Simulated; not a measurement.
# Ba2I2F2, r2SCAN: a self-consistent calculation at fixed positions

Program: an electronic-structure code (development build), plane waves with its own PAW datasets. The cell is strained, with displaced atoms. It was generated, and needn't be a real material.

## Input

Lengths are in Å, energies in eV and positions fractional. Keys for the starting density, mixing and convergence are left out.

```yaml
crystal:
  lattice:
    - [4.67439, -0.010686, 0.01473]
    - [-0.010686, 4.704663, 0.008177]
    - [0.025199, 0.01399, 8.060913]
  atoms:
    - { symbol: Ba, position: [0.270174, 0.199882, 0.163193] }
    - { symbol: Ba, position: [0.765275, 0.773224, 0.822838] }
    - { symbol: I, position: [0.264026, 0.275961, 0.644399] }
    - { symbol: I, position: [0.744556, 0.760097, 0.357851] }
    - { symbol: F, position: [0.743956, 0.280296, 0.996424] }
    - { symbol: F, position: [0.232168, 0.749579, 0.97864] }
kpoints:
  mp_grid: { grid: [4, 4, 3], shift: [0.0, 0.0, 0.5] }
magnetization:
  spin_polarized: false
scf:
  occupations: { method: cold, width: 0.1603 }
  lower_state_search: "off"
hamiltonian:
  pseudopotentials: { kind: paw }
  xc: r2scan
basis:
  ecutwfc: 500
```

## Result

- Free energy: -28617.6211 eV per cell, -4769.6035 eV per atom (its zero depends on the PAW datasets)
- Energy extrapolated to zero smearing: -28617.6211 eV per cell
- Valence electrons: 68
- k-points at the start of the run: 26
- Spin: not polarised

Electrons near each atom are the smooth valence density's integral over a sphere (radii in Å: Ba 1.40, I 1.40, F 0.96). The spheres may overlap, only waves up to 11 Å⁻¹ are summed, and the values aren't ionic charges.

| Atom | Electrons |
|---|---|
| Ba 1 | 7.31 |
| Ba 2 | 7.32 |
| I 3 | 15.16 |
| I 4 | 15.16 |
| F 5 | 6.72 |
| F 6 | 6.73 |

Long-wave Fourier components of the smooth valence density, as the integral over the cell of the density times exp(-iG·r), in electrons:

| h k l | d, Å | Re | Im |
|---|---|---|---|
| 0 0 1 | 8.061 | 2.00 | 1.58 |
| 0 1 0 | 4.705 | 0.17 | 0.49 |
| 1 0 0 | 4.674 | -1.35 | 0.11 |
| 0 1 1 | 4.069 | 10.7 | -3.44 |
| 0 1 -1 | 4.057 | -9.31 | 2.52 |
| 1 0 1 | 4.055 | 12.6 | 0.11 |
| 1 0 -1 | 4.033 | -10.0 | -1.01 |
| 0 0 2 | 4.030 | 0.92 | 1.54 |
| 1 -1 0 | 3.324 | 18.2 | -1.59 |
| 1 1 0 | 3.308 | -17.9 | 3.04 |
| 1 -1 1 | 3.075 | -21.7 | -4.05 |
| 1 -1 -1 | 3.070 | -19.4 | -3.40 |
| 1 1 1 | 3.068 | 17.2 | -1.03 |
| 0 1 2 | 3.066 | -28.7 | 1.22 |

This state isn't known to be the ground state.
